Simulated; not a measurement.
# FeCr, PBE: a self-consistent calculation at fixed positions

Program: an electronic-structure code (development build), plane waves with its own PAW datasets. The cell is a known structure type with other elements put in, at an estimated volume. It was generated, and needn't be a real material.

## Input

Lengths are in Å, energies in eV and positions fractional. Keys for the starting density, mixing and convergence are left out.

```yaml
crystal:
  lattice:
    - [2.54674982, 0.0, 0.0]
    - [0.0, 2.54674982, 0.0]
    - [0.0, 0.0, 3.60164813]
  atoms:
    - { symbol: Fe, position: [0.0, 0.0, 0.0], spin: 2.96, spin_axis: [0.0, 0.0, 1.0] }
    - { symbol: Cr, position: [0.5, 0.5, 0.5], spin: 2.22, spin_axis: [0.9999, 0.0, -0.01393] }
kpoints:
  mp_grid: { grid: [7, 7, 5], shift: [0.0, 0.0, 0.5] }
magnetization:
  noncollinear: true
  spin_orbit: false
scf:
  occupations: { method: fermi_dirac }
hamiltonian:
  pseudopotentials: { kind: paw }
  xc: pbe
basis:
  ecutwfc: 420
```

## Result

The moments were held by a constraint that the input above leaves out: spin_locking {"lock_directions": true}.

- Free energy: -7857.9653 eV per cell, -3928.9826 eV per atom (its zero depends on the PAW datasets)
- Energy extrapolated to zero smearing: -7857.9289 eV per cell
- Valence electrons: 30
- k-points at the start of the run: 30
- Spin: spinor wavefunctions
- Total spin moment of the cell: about (0.0, 0.0, 0.9) μB

Electrons near each atom are the smooth valence density's integral over a sphere (radii in Å: Fe 1.40, Cr 1.40). The spheres may overlap, only waves up to 11 Å⁻¹ are summed, and the values aren't ionic charges. The spin moments are the program's own, under a smooth weight round each atom that overlaps its neighbours', so an atom can show some of a neighbour's spin and they needn't add up to the total.

| Atom | Electrons | Spin moment (x, y, z), μB |
|---|---|---|
| Fe 1 | 16.10 | 0.00, 0.00, 0.84 |
| Cr 2 | 13.80 | 0.00, 0.00, 0.01 |

Long-wave Fourier components of the smooth valence density, as the integral over the cell of the density times exp(-iG·r), in electrons:

| h k l | d, Å | Re | Im |
|---|---|---|---|
| 0 0 1 | 3.602 | 2.10 | 0.00 |
| 0 1 0 | 2.547 | 2.01 | 0.00 |
| 1 0 0 | 2.547 | 2.01 | 0.00 |
| 0 1 1 | 2.079 | 15.5 | 0.00 |
| 0 1 -1 | 2.079 | 15.5 | 0.00 |
| 1 0 1 | 2.079 | 15.5 | 0.00 |
| 1 0 -1 | 2.079 | 15.5 | 0.00 |
| 1 1 0 | 1.801 | 13.2 | 0.00 |
| 1 -1 0 | 1.801 | 13.2 | 0.00 |
| 0 0 2 | 1.801 | 13.2 | 0.00 |
| 1 1 1 | 1.611 | 1.56 | 0.00 |
| 1 1 -1 | 1.611 | 1.56 | 0.00 |
| 1 -1 1 | 1.611 | 1.56 | 0.00 |
| 1 -1 -1 | 1.611 | 1.56 | 0.00 |
